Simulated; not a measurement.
# Ag2Se4Al2, r2SCAN with spin-orbit coupling: a self-consistent calculation at fixed positions

Program: an electronic-structure code (development build), plane waves with its own PAW datasets. The cell is strained, with displaced atoms. It was generated, and needn't be a real material.

## Input

Lengths are in Å, energies in eV and positions fractional. Keys for the starting density, mixing and convergence are left out.

```yaml
crystal:
  lattice:
    - [-0.008683, 6.316298, -0.101749]
    - [5.682321, -0.008683, -0.023186]
    - [2.857743, 3.245631, -5.466153]
  atoms:
    - { symbol: Ag, position: [0.994293, 0.995044, 0.004996] }
    - { symbol: Ag, position: [0.745672, 0.240495, 0.508273] }
    - { symbol: Se, position: [0.365087, 0.39181, 0.75235] }
    - { symbol: Se, position: [0.609783, 0.126615, 0.25175] }
    - { symbol: Se, position: [0.869331, 0.859288, 0.746904] }
    - { symbol: Se, position: [0.153767, 0.635391, 0.247061] }
    - { symbol: Al, position: [0.507054, 0.510339, 0.994027] }
    - { symbol: Al, position: [0.247382, 0.753087, 0.501957] }
kpoints:
  mp_grid: { grid: [4, 4, 4], shift: [0.0, 0.0, 0.5] }
magnetization:
  noncollinear: true
  spin_orbit: true
scf:
  occupations: { method: gaussian, width: 0.0302 }
hamiltonian:
  pseudopotentials: { kind: paw_fr }
  xc: r2scan
basis:
  ecutwfc: 500
```

## Result

- Free energy: -38177.8798 eV per cell, -4772.2350 eV per atom (its zero depends on the PAW datasets)
- Energy extrapolated to zero smearing: -38177.8798 eV per cell
- Valence electrons: 108
- k-points at the start of the run: 32
- Spin: spinor wavefunctions, with every site's spin moment under 0.01 μB

Electrons near each atom are the smooth valence density's integral over a sphere (radii in Å: Ag 1.40, Se 1.40, Al 1.40). The spheres may overlap, only waves up to 11 Å⁻¹ are summed, and the values aren't ionic charges.

| Atom | Electrons |
|---|---|
| Ag 1 | 18.14 |
| Ag 2 | 18.13 |
| Se 3 | 15.18 |
| Se 4 | 15.19 |
| Se 5 | 15.25 |
| Se 6 | 15.19 |
| Al 7 | 2.09 |
| Al 8 | 2.10 |

Long-wave Fourier components of the smooth valence density, as the integral over the cell of the density times exp(-iG·r), in electrons:

| h k l | d, Å | Re | Im |
|---|---|---|---|
| 1 0 1 | 5.531 | 12.1 | -12.4 |
| 0 0 1 | 5.401 | 0.05 | 0.41 |
| 1 0 0 | 5.374 | 11.8 | 12.6 |
| 0 1 1 | 5.046 | 12.5 | 12.2 |
| 0 1 0 | 5.012 | 14.2 | -11.5 |
| 1 -1 0 | 4.230 | -0.05 | 2.05 |
| 1 1 1 | 4.217 | -0.20 | -3.27 |
| 1 1 2 | 3.370 | 28.1 | -46.6 |
| 1 -1 1 | 3.357 | 27.2 | 45.0 |
| 1 -1 -1 | 3.304 | 29.1 | -45.1 |
| 1 1 0 | 3.280 | 28.7 | 47.6 |
| 1 0 2 | 3.174 | 15.8 | 13.7 |
| 2 0 1 | 3.157 | -16.9 | 0.04 |
| 1 0 -1 | 3.084 | 15.4 | -14.6 |

This state isn't known to be the ground state.
